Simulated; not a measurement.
# S8Lu4Cd2, PBE: a self-consistent calculation at fixed positions

Program: an electronic-structure code (development build), plane waves with its own PAW datasets. The cell matches entry 1537166 of the Crystallography Open Database, at 0.988 times its volume per atom.

## Input

Lengths are in Å, energies in eV and positions fractional. Keys for the starting density, mixing and convergence are left out.

```yaml
crystal:
  lattice:
    - [0.0, 5.449527, 5.449527]
    - [5.449527, 0.0, 5.449527]
    - [5.449527, 5.449527, 0.0]
  atoms:
    - { symbol: S, position: [0.378, 0.378, 0.378] }
    - { symbol: S, position: [0.384, 0.872, 0.872] }
    - { symbol: S, position: [0.378, 0.378, 0.866] }
    - { symbol: S, position: [0.872, 0.384, 0.872] }
    - { symbol: S, position: [0.866, 0.378, 0.378] }
    - { symbol: S, position: [0.872, 0.872, 0.872] }
    - { symbol: S, position: [0.378, 0.866, 0.378] }
    - { symbol: S, position: [0.872, 0.872, 0.384] }
    - { symbol: Lu, position: [0.625, 0.625, 0.625] }
    - { symbol: Lu, position: [0.125, 0.625, 0.625] }
    - { symbol: Lu, position: [0.625, 0.625, 0.125] }
    - { symbol: Lu, position: [0.625, 0.125, 0.625] }
    - { symbol: Cd, position: [0.0, 0.0, 0.0] }
    - { symbol: Cd, position: [0.25, 0.25, 0.25] }
kpoints:
  mp_grid: { grid: [3, 3, 3], shift: [0.0, 0.0, 0.0] }
magnetization:
  spin_polarized: false
scf:
  occupations: { method: fermi_dirac }
  lower_state_search: "off"
hamiltonian:
  pseudopotentials: { kind: paw }
  xc: pbe
basis:
  ecutwfc: 420
```

## Result

- Free energy: -82677.4665 eV per cell, -5905.5333 eV per atom (its zero depends on the PAW datasets)
- Energy extrapolated to zero smearing: -82677.4658 eV per cell
- Valence electrons: 188
- k-points at the start of the run: 4
- Spin: not polarised

Electrons near each atom are the smooth valence density's integral over a sphere (radii in Å: S 1.32, Lu 1.40, Cd 1.40). The spheres may overlap, only waves up to 11 Å⁻¹ are summed, and the values aren't ionic charges.

| Atom | Electrons |
|---|---|
| S 1 | 5.48 |
| S 2 | 5.48 |
| S 3 | 5.48 |
| S 4 | 5.48 |
| S 5 | 5.48 |
| S 6 | 5.48 |
| S 7 | 5.48 |
| S 8 | 5.48 |
| Lu 9 | 22.88 |
| Lu 10 | 22.88 |
| Lu 11 | 22.88 |
| Lu 12 | 22.88 |
| Cd 13 | 18.93 |
| Cd 14 | 18.93 |

Long-wave Fourier components of the smooth valence density, as its integral over the cell times exp(-iG·r), in electrons:

| h k l | d, Å | Re | Im |
|---|---|---|---|
| 0 1 0 | 6.293 | -14.6 | 14.6 |
| 1 0 0 | 6.293 | -14.6 | 14.6 |
| 1 1 1 | 6.293 | -14.6 | -14.6 |
| 0 0 1 | 6.293 | -14.6 | 14.6 |
| 1 -1 0 | 3.853 | 30.7 | 0.00 |
| 1 2 1 | 3.853 | 30.7 | 0.00 |
| 2 1 1 | 3.853 | 30.7 | 0.00 |
| 0 1 -1 | 3.853 | 30.7 | 0.00 |
| 1 0 -1 | 3.853 | 30.7 | 0.00 |
| 1 1 2 | 3.853 | 30.7 | 0.00 |
| 0 2 1 | 3.286 | 39.5 | 39.5 |
| 1 -1 1 | 3.286 | 39.5 | -39.5 |
| 1 -1 -1 | 3.286 | 39.5 | 39.5 |
| 2 0 1 | 3.286 | 39.5 | 39.5 |

This state isn't known to be the ground state.
